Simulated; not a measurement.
# Sb2Pt2, r2SCAN: a self-consistent calculation at fixed positions

Program: an electronic-structure code (development build), plane waves with its own PAW datasets. The cell is a known structure type with other elements put in, at an estimated volume. It was generated, and needn't be a real material.

## Input

Lengths are in Å, energies in eV and positions fractional. Keys for the starting density, mixing and convergence are left out.

```yaml
crystal:
  lattice:
    - [3.814539, 0.0, 0.0]
    - [1.90727, -5.558535, 0.0]
    - [0.0, 0.0, -4.523263]
  atoms:
    - { symbol: Sb, position: [0.138, 0.724, 0.75] }
    - { symbol: Sb, position: [0.862, 0.276, 0.25] }
    - { symbol: Pt, position: [0.4111, 0.1778, 0.75] }
    - { symbol: Pt, position: [0.5889, 0.8222, 0.25] }
kpoints:
  mp_grid: { grid: [5, 3, 4], shift: [0.0, 0.5, 0.5] }
magnetization:
  spin_polarized: false
scf:
  occupations: { method: fermi_dirac }
  lower_state_search: "off"
hamiltonian:
  pseudopotentials: { kind: paw }
  xc: r2scan
basis:
  ecutwfc: 500
```

## Result

- Free energy: -38071.8692 eV per cell, -9517.9673 eV per atom (its zero depends on the PAW datasets)
- Energy extrapolated to zero smearing: -38071.8323 eV per cell
- Valence electrons: 66
- k-points at the start of the run: 16
- Spin: not polarised

Electrons near each atom are the smooth valence density's integral over a sphere (radii in Å: Sb 1.40, Pt 1.40). The spheres may overlap, only waves up to 11 Å⁻¹ are summed, and the values aren't ionic charges.

| Atom | Electrons |
|---|---|
| Sb 1 | 12.85 |
| Sb 2 | 12.85 |
| Pt 3 | 16.79 |
| Pt 4 | 16.79 |

Long-wave Fourier components of the smooth valence density, as its integral over the cell times exp(-iG·r), in electrons:

| h k l | d, Å | Re | Im |
|---|---|---|---|
| 0 1 0 | 5.559 | 9.43 | 0.00 |
| 1 0 0 | 3.608 | -8.31 | 0.00 |
| 1 1 0 | 3.608 | -8.32 | 0.00 |
| 0 1 1 | 3.508 | 2.76 | 0.00 |
| 0 1 -1 | 3.508 | -2.76 | 0.00 |
| 1 0 1 | 2.821 | 23.6 | 0.00 |
| 1 0 -1 | 2.821 | -23.6 | 0.00 |
| 1 1 1 | 2.821 | -23.6 | 0.00 |
| 1 1 -1 | 2.821 | 23.6 | 0.00 |
| 0 2 0 | 2.779 | -28.1 | 0.00 |
| 1 2 0 | 2.658 | -11.6 | 0.00 |
| 1 -1 0 | 2.658 | -11.5 | 0.00 |
| 0 2 1 | 2.368 | 17.6 | 0.00 |
| 0 2 -1 | 2.368 | -17.6 | 0.00 |

This state isn't known to be the ground state.
